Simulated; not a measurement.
# HgClF3, revPBE0: a self-consistent calculation at fixed positions

Program: an electronic-structure code (development build), plane waves with its own PAW datasets. The system is an isolated atom, molecule or cluster in a periodic box.

## Input

Lengths are in Å, energies in eV and positions fractional. Keys for the starting density, mixing and convergence are left out.

```yaml
crystal:
  lattice:
    - [12.537688, 0.0, 0.0]
    - [0.0, 11.965864, 0.0]
    - [0.0, 0.0, 12.213227]
  atoms:
    - { symbol: Hg, position: [0.459822301, 0.538066698, 0.48509361] }
    - { symbol: Cl, position: [0.631298061, 0.554627905, 0.424024613] }
    - { symbol: F, position: [0.424231863, 0.386321427, 0.497901825] }
    - { symbol: F, position: [0.368701939, 0.607924956, 0.37849699] }
    - { symbol: F, position: [0.44758979, 0.613678573, 0.62150301] }
kpoints:
  mp_grid: { grid: [1, 1, 1], shift: [0, 0, 0] }
magnetization:
  spin_polarized: false
scf:
  occupations: { method: fermi_dirac }
hamiltonian:
  pseudopotentials: { kind: paw }
  xc: revpbe0
basis:
  ecutwfc: 420
```

## Result

- Free energy: -17323.2587 eV per cell, -3464.6517 eV per atom (its zero depends on the PAW datasets)
- Valence electrons: 48
- k-points at the start of the run: 1
- Spin: not polarised

Electrons near each atom are the smooth valence density's integral over a sphere (radii in Å: Hg 1.40, Cl 1.28, F 0.96). The spheres may overlap, only waves up to 11 Å⁻¹ are summed, and the values aren't ionic charges.

| Atom | Electrons |
|---|---|
| Hg 1 | 19.14 |
| Cl 2 | 6.11 |
| F 3 | 6.69 |
| F 4 | 6.66 |
| F 5 | 6.67 |

Long-wave Fourier components of the smooth valence density, as its integral over the cell times exp(-iG·r), in electrons:

| h k l | d, Å | Re | Im |
|---|---|---|---|
| 1 0 0 | 12.538 | -40.6 | -10.5 |
| 0 0 1 | 12.213 | -41.9 | -4.93 |
| 0 1 0 | 11.966 | -40.7 | 11.2 |
| 1 0 1 | 8.748 | 35.5 | 11.3 |
| 1 0 -1 | 8.748 | 36.1 | 6.36 |
| 1 1 0 | 8.656 | 36.6 | -0.83 |
| 1 -1 0 | 8.656 | 32.5 | 16.9 |
| 0 1 1 | 8.547 | 37.1 | -3.48 |
| 0 1 -1 | 8.547 | 34.6 | -12.7 |
| 1 1 1 | 7.062 | -31.7 | -3.51 |
| 1 1 -1 | 7.062 | -31.7 | 2.70 |
| 1 -1 1 | 7.062 | -29.7 | -15.3 |
| 1 -1 -1 | 7.062 | -29.9 | -11.3 |
| 2 0 0 | 6.269 | 23.4 | 18.7 |

This state isn't known to be the ground state.
